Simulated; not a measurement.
# La2H7K3, a composed functional: a self-consistent calculation at fixed positions

Program: an electronic-structure code (development build), plane waves with its own PAW datasets. The cell is a stack of two films. It was generated, and needn't be a real material.

## Input

Lengths are in Å, energies in eV and positions fractional. Keys for the starting density, mixing and convergence are left out.

```yaml
crystal:
  lattice:
    - [4.010795, -0.003774, -0.003336]
    - [2.002129, 3.476165, -0.010649]
    - [-0.014084, -0.043789, 16.962495]
  atoms:
    - { symbol: La, position: [0.618763, 0.048368, 0.02367] }
    - { symbol: La, position: [0.941405, 0.396486, 0.216658] }
    - { symbol: H, position: [0.955273, 0.376263, 0.069357] }
    - { symbol: H, position: [0.286475, 0.699685, 0.267096] }
    - { symbol: H, position: [0.621118, 0.059453, 0.167456] }
    - { symbol: H, position: [0.953699, 0.385617, 0.357692] }
    - { symbol: K, position: [0.050062, 0.916804, 0.456743] }
    - { symbol: K, position: [0.376873, 0.270178, 0.656922] }
    - { symbol: K, position: [0.706612, 0.57338, 0.844886] }
    - { symbol: H, position: [0.70919, 0.592705, 0.552959] }
    - { symbol: H, position: [0.045796, 0.92063, 0.752791] }
    - { symbol: H, position: [0.373239, 0.25827, 0.947006] }
kpoints:
  mp_grid: { grid: [5, 5, 1], shift: [0.5, 0.5, 0.5] }
magnetization:
  spin_polarized: false
scf:
  occupations: { method: fermi_dirac }
  lower_state_search: "off"
hamiltonian:
  pseudopotentials: { kind: paw }
  xc: { exchange: { b88: 0.34, slater: 0.66 }, correlation: lyp }
basis:
  ecutwfc: 420
```

## Result

- Free energy: -16797.3292 eV per cell, -1399.7774 eV per atom (its zero depends on the PAW datasets)
- Energy extrapolated to zero smearing: -16797.2735 eV per cell
- Valence electrons: 56
- k-points at the start of the run: 13
- Spin: not polarised

Electrons near each atom are the smooth valence density's integral over a sphere (radii in Å: La 1.40, H 0.66, K 1.40). The spheres may overlap, only waves up to 11 Å⁻¹ are summed, and the values aren't ionic charges.

| Atom | Electrons |
|---|---|
| La 1 | 8.48 |
| La 2 | 8.14 |
| H 3 | 0.64 |
| H 4 | 0.63 |
| H 5 | 0.65 |
| H 6 | 0.60 |
| K 7 | 7.83 |
| K 8 | 7.82 |
| K 9 | 7.85 |
| H 10 | 0.57 |
| H 11 | 0.58 |
| H 12 | 0.84 |

Long-wave Fourier components of the smooth valence density, as its integral over the cell times exp(-iG·r), in electrons:

| h k l | d, Å | Re | Im |
|---|---|---|---|
| 0 0 1 | 16.962 | 4.95 | -1.15 |
| 0 0 2 | 8.481 | 0.75 | -2.72 |
| 0 0 3 | 5.654 | -1.99 | 0.69 |
| 0 0 4 | 4.241 | 3.92 | 5.95 |
| 0 1 0 | 3.478 | -0.92 | -5.32 |
| 1 0 0 | 3.477 | 1.71 | 5.05 |
| 1 1 0 | 3.472 | -4.31 | -0.51 |
| 0 1 -1 | 3.411 | -2.17 | 0.06 |
| 1 0 1 | 3.407 | -6.17 | -0.18 |
| 1 0 -1 | 3.406 | -7.50 | 19.0 |
| 1 1 -1 | 3.404 | -4.92 | 0.02 |
| 0 1 1 | 3.404 | -2.50 | -4.01 |
| 1 1 1 | 3.399 | -10.1 | -3.51 |
| 0 0 5 | 3.393 | 6.12 | -19.2 |

This state isn't known to be the ground state.
